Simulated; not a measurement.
# Cs2Y2Zn2Te6, r2SCAN: a self-consistent calculation at fixed positions

Program: an electronic-structure code (development build), plane waves with its own PAW datasets. The cell is a known structure type with other elements put in, at an estimated volume, with no exact symmetry. It was generated, and needn't be a real material.

## Input

Lengths are in Å, energies in eV and positions fractional. Keys for the starting density, mixing and convergence are left out.

```yaml
crystal:
  lattice:
    - [4.28557403, -0.00252272, -0.01653781]
    - [2.14759226, -8.14053416, 0.02552529]
    - [0.04377463, 0.04695699, -11.34735428]
  atoms:
    - { symbol: Cs, position: [0.75214, 0.510496, 0.767289] }
    - { symbol: Cs, position: [0.245389, 0.468505, 0.254868] }
    - { symbol: "Y", position: [0.004009, 0.965107, 0.983775] }
    - { symbol: "Y", position: [0.982504, 0.991499, 0.507285] }
    - { symbol: Zn, position: [0.480355, 0.073582, 0.75559] }
    - { symbol: Zn, position: [0.55562, 0.881649, 0.250365] }
    - { symbol: Te, position: [0.400459, 0.218465, 0.92917] }
    - { symbol: Te, position: [0.617505, 0.79628, 0.424207] }
    - { symbol: Te, position: [0.643829, 0.726742, 0.063901] }
    - { symbol: Te, position: [0.406808, 0.231633, 0.547079] }
    - { symbol: Te, position: [0.1205, 0.885353, 0.77217] }
    - { symbol: Te, position: [0.959836, 0.122117, 0.239872] }
kpoints:
  mp_grid: { grid: [4, 3, 2], shift: [0.0, 0.0, 0.5] }
magnetization:
  spin_polarized: false
scf:
  occupations: { method: methfessel_paxton, width: 0.0405 }
  lower_state_search: "off"
hamiltonian:
  pseudopotentials: { kind: paw }
  xc: r2scan
basis:
  ecutwfc: 500
```

## Result

- Free energy: -67722.5674 eV per cell, -5643.5473 eV per atom (its zero depends on the PAW datasets)
- Energy extrapolated to zero smearing: -67722.5674 eV per cell
- Valence electrons: 160
- k-points at the start of the run: 12
- Spin: not polarised

Electrons near each atom are the smooth valence density's integral over a sphere (radii in Å: Cs 1.40, Y 1.40, Zn 1.40, Te 1.40). The spheres may overlap, only waves up to 11 Å⁻¹ are summed, and the values aren't ionic charges.

| Atom | Electrons |
|---|---|
| Cs 1 | 6.69 |
| Cs 2 | 6.71 |
| Y 3 | 9.01 |
| Y 4 | 8.94 |
| Zn 5 | 11.60 |
| Zn 6 | 11.77 |
| Te 7 | 14.37 |
| Te 8 | 14.64 |
| Te 9 | 14.32 |
| Te 10 | 14.28 |
| Te 11 | 14.48 |
| Te 12 | 14.21 |

Long-wave Fourier components of the smooth valence density, as its integral over the cell times exp(-iG·r), in electrons:

| h k l | d, Å | Re | Im |
|---|---|---|---|
| 0 0 1 | 11.347 | 3.76 | -0.70 |
| 0 1 0 | 8.139 | 50.9 | 3.20 |
| 0 1 -1 | 6.640 | -15.9 | -0.07 |
| 0 1 1 | 6.588 | 10.1 | 7.70 |
| 0 0 2 | 5.673 | -6.22 | 9.78 |
| 0 1 -2 | 4.673 | -3.77 | -8.25 |
| 0 1 2 | 4.636 | -7.22 | 5.54 |
| 1 1 0 | 4.146 | -18.3 | -1.99 |
| 1 0 0 | 4.143 | -20.1 | 1.40 |
| 0 2 0 | 4.069 | -12.7 | 2.44 |
| 1 0 1 | 3.904 | 21.3 | -2.41 |
| 1 1 1 | 3.901 | -12.4 | 0.16 |
| 1 1 -1 | 3.887 | 18.1 | -9.11 |
| 1 0 -1 | 3.880 | -14.5 | 2.73 |

This state isn't known to be the ground state.
